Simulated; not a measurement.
# HoN, ωPBEh: a self-consistent calculation at fixed positions

Program: an electronic-structure code (development build), plane waves with its own PAW datasets. The cell is a known structure type with other elements put in, at an estimated volume. It was generated, and needn't be a real material.

## Input

Lengths are in Å, energies in eV and positions fractional. Keys for the starting density, mixing and convergence are left out.

```yaml
crystal:
  lattice:
    - [0.0, 2.466381, 2.466381]
    - [2.466381, 0.0, 2.466381]
    - [2.466381, 2.466381, 0.0]
  atoms:
    - { symbol: Ho, position: [0.0, 0.0, 0.0], spin: 4.0 }
    - { symbol: "N", position: [0.5, 0.5, 0.5], spin: 0.0 }
kpoints:
  mp_grid: { grid: [4, 4, 4], shift: [0, 0, 0] }
magnetization:
  spin_polarized: true
scf:
  occupations: { method: fermi_dirac }
hamiltonian:
  pseudopotentials: { kind: paw }
  xc: wpbeh
basis:
  ecutwfc: 420
```

## Result

The hybrid ran on the mesh above. Its free energy and density were then corrected to a 6×6×6 mesh, by adding the change that a PBE run showed between the two meshes.

- Free energy: -11699.7879 eV per cell, -5849.8940 eV per atom (its zero depends on the PAW datasets)
- Valence electrons: 26
- Spin: collinear
- Total spin moment of the cell: about 4.0 μB

Electrons near each atom are the smooth valence density's integral over a sphere (radii in Å: Ho 1.40, N 1.02). The spheres may overlap, only waves up to 11 Å⁻¹ are summed, and the values aren't ionic charges. The spin moments are the program's own, from other spheres that don't overlap.

| Atom | Electrons | Spin moment, μB |
|---|---|---|
| Ho 1 | 18.83 | 3.98 |
| N 2 | 4.85 | -0.04 |

Long-wave Fourier components of the smooth valence density, as its integral over the cell times exp(-iG·r), in electrons:

| h k l | d, Å | Re | Im |
|---|---|---|---|
| 0 0 1 | 2.848 | 9.54 | 0.00 |
| 0 1 0 | 2.848 | 9.54 | 0.00 |
| 1 0 0 | 2.848 | 9.54 | 0.00 |
| 1 1 1 | 2.848 | 9.54 | 0.00 |
| 0 1 1 | 2.466 | 14.4 | 0.00 |
| 1 0 1 | 2.466 | 14.4 | 0.00 |
| 1 1 0 | 2.466 | 14.4 | 0.00 |
| 0 1 -1 | 1.744 | 9.14 | 0.00 |
| 1 0 -1 | 1.744 | 9.14 | 0.00 |
| 1 1 2 | 1.744 | 9.14 | 0.00 |
| 1 2 1 | 1.744 | 9.14 | 0.00 |
| 1 -1 0 | 1.744 | 9.14 | 0.00 |
| 2 1 1 | 1.744 | 9.14 | 0.00 |
| 0 1 2 | 1.487 | 4.91 | 0.00 |

This state isn't known to be the ground state. A hybrid can settle in a wrong state on a partly filled d or f shell, so these values are doubtful.
